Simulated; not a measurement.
# Os4Co4, r2SCAN with spin-orbit coupling: a self-consistent calculation at fixed positions

Program: an electronic-structure code (development build), plane waves with its own PAW datasets. The cell is a known structure type with other elements put in, at an estimated volume. It was generated, and needn't be a real material.

## Input

Lengths are in Å, energies in eV and positions fractional. Keys for the starting density, mixing and convergence are left out.

```yaml
crystal:
  lattice:
    - [5.479448, 0.0, 0.0]
    - [0.0, 3.298851, 0.0]
    - [0.0, 0.0, 5.931488]
  atoms:
    - { symbol: Os, position: [0.19, 0.25, 0.575], spin: 2, spin_axis: [0.0, 0.0, 1.0] }
    - { symbol: Os, position: [0.31, 0.75, 0.075], spin: 2, spin_axis: [0.0, 0.0, 1.0] }
    - { symbol: Os, position: [0.69, 0.25, 0.925], spin: 2, spin_axis: [0.0, 0.0, 1.0] }
    - { symbol: Os, position: [0.81, 0.75, 0.425], spin: 2, spin_axis: [0.0, 0.0, 1.0] }
    - { symbol: Co, position: [0.005, 0.25, 0.188], spin: 3, spin_axis: [0.0, 0.0, 1.0] }
    - { symbol: Co, position: [0.495, 0.75, 0.688], spin: 3, spin_axis: [0.0, 0.0, 1.0] }
    - { symbol: Co, position: [0.505, 0.25, 0.312], spin: 3, spin_axis: [0.0, 0.0, 1.0] }
    - { symbol: Co, position: [0.995, 0.75, 0.812], spin: 3, spin_axis: [0.0, 0.0, 1.0] }
kpoints:
  mp_grid: { grid: [4, 6, 3], shift: [0.5, 0.5, 0.0] }
magnetization:
  noncollinear: true
  spin_orbit: true
scf:
  occupations: { method: fermi_dirac }
hamiltonian:
  pseudopotentials: { kind: paw_fr }
  xc: r2scan
basis:
  ecutwfc: 500
```

## Result

- Free energy: -66004.7778 eV per cell, -8250.5972 eV per atom (its zero depends on the PAW datasets)
- Energy extrapolated to zero smearing: -66004.6151 eV per cell
- Valence electrons: 132
- k-points at the start of the run: 12
- Spin: spinor wavefunctions
- Total spin moment of the cell: about (0.0, 0.0, 7.6) μB

Electrons near each atom are the smooth valence density's integral over a sphere (radii in Å: Os 1.40, Co 1.39). The spheres may overlap, only waves up to 11 Å⁻¹ are summed, and the values aren't ionic charges. The spin moments are the program's own, under a smooth weight round each atom that overlaps its neighbours', so an atom can show some of a neighbour's spin and they needn't add up to the total.

| Atom | Electrons | Spin moment (x, y, z), μB |
|---|---|---|
| Os 1 | 15.04 | 0.00, 0.00, 0.42 |
| Os 2 | 15.04 | 0.00, 0.00, 0.42 |
| Os 3 | 15.04 | 0.00, 0.00, 0.42 |
| Os 4 | 15.04 | 0.00, 0.00, 0.42 |
| Co 5 | 17.44 | -0.01, 0.00, 1.40 |
| Co 6 | 17.44 | 0.01, 0.00, 1.40 |
| Co 7 | 17.44 | 0.01, 0.00, 1.40 |
| Co 8 | 17.44 | -0.01, 0.00, 1.40 |

Long-wave Fourier components of the smooth valence density, as its integral over the cell times exp(-iG·r), in electrons:

| h k l | d, Å | Re | Im |
|---|---|---|---|
| 1 0 1 | 4.025 | 6.50 | 0.00 |
| 1 0 -1 | 4.025 | 6.50 | 0.00 |
| 0 0 2 | 2.966 | -14.5 | 0.00 |
| 0 1 1 | 2.883 | -29.8 | 0.00 |
| 0 1 -1 | 2.883 | 29.8 | 0.00 |
| 2 0 0 | 2.740 | 24.0 | 0.00 |
| 1 0 2 | 2.608 | -24.2 | 0.00 |
| 1 0 -2 | 2.608 | 24.2 | 0.00 |
| 1 1 1 | 2.551 | 24.3 | 0.00 |
| 1 1 -1 | 2.551 | 24.3 | 0.00 |
| 1 -1 1 | 2.551 | -24.3 | 0.00 |
| 1 -1 -1 | 2.551 | -24.3 | 0.00 |
| 2 0 1 | 2.487 | 6.41 | 0.00 |
| 2 0 -1 | 2.487 | -6.41 | 0.00 |

This state isn't known to be the ground state.
